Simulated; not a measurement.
# Fe2AlB2, HSE06: a self-consistent calculation at fixed positions

Program: an electronic-structure code (development build), plane waves with its own PAW datasets. The cell matches entry 4343330 of the Crystallography Open Database, at 0.975 times its volume per atom.

## Input

Lengths are in Å, energies in eV and positions fractional. Keys for the starting density, mixing and convergence are left out.

```yaml
crystal:
  lattice:
    - [2.897236, 0.0, 0.0]
    - [1.448618, -5.453501, 0.0]
    - [0.0, 0.0, -2.832384]
  atoms:
    - { symbol: Fe, position: [0.14596, 0.70808, 0.0] }
    - { symbol: Fe, position: [0.85404, 0.29192, 0.0] }
    - { symbol: Al, position: [0.5, 0.0, 0.5] }
    - { symbol: B, position: [0.7068, 0.5864, 0.5] }
    - { symbol: B, position: [0.2932, 0.4136, 0.5] }
kpoints:
  mp_grid: { grid: [4, 2, 4], shift: [0, 0, 0] }
magnetization:
  spin_polarized: false
scf:
  occupations: { method: fermi_dirac, width: 0.0647 }
hamiltonian:
  pseudopotentials: { kind: paw }
  xc: hse06
basis:
  ecutwfc: 420
```

## Result

The hybrid ran on the mesh above. Its free energy and density were then corrected to a 6×4×6 mesh, by adding the change that a PBE run showed between the two meshes.

- Free energy: -9806.8505 eV per cell, -1961.3701 eV per atom (its zero depends on the PAW datasets)
- Valence electrons: 41
- k-points at the start of the run: 18
- Spin: not polarised

Electrons near each atom are the smooth valence density's integral over a sphere (radii in Å: Fe 1.40, Al 1.40, B 1.15). The spheres may overlap, only waves up to 11 Å⁻¹ are summed, and the values aren't ionic charges.

| Atom | Electrons |
|---|---|
| Fe 1 | 16.60 |
| Fe 2 | 16.60 |
| Al 3 | 2.62 |
| B 4 | 3.50 |
| B 5 | 3.50 |

Long-wave Fourier components of the smooth valence density, as its integral over the cell times exp(-iG·r), in electrons:

| h k l | d, Å | Re | Im |
|---|---|---|---|
| 0 1 0 | 5.454 | -9.63 | 0.00 |
| 0 0 1 | 2.832 | 19.5 | 0.00 |
| 1 0 0 | 2.800 | 12.4 | 0.00 |
| 1 1 0 | 2.800 | 12.4 | 0.00 |
| 0 2 0 | 2.727 | -17.3 | 0.00 |
| 0 1 1 | 2.514 | -3.77 | 0.00 |
| 0 1 -1 | 2.514 | -3.77 | 0.00 |
| 1 2 0 | 2.266 | -16.2 | 0.00 |
| 1 -1 0 | 2.266 | -16.2 | 0.00 |
| 1 0 1 | 1.991 | 10.3 | 0.00 |
| 1 0 -1 | 1.991 | 10.3 | 0.00 |
| 1 1 1 | 1.991 | 10.3 | 0.00 |
| 1 1 -1 | 1.991 | 10.3 | 0.00 |
| 0 2 1 | 1.964 | -14.5 | 0.00 |

This state isn't known to be the ground state.
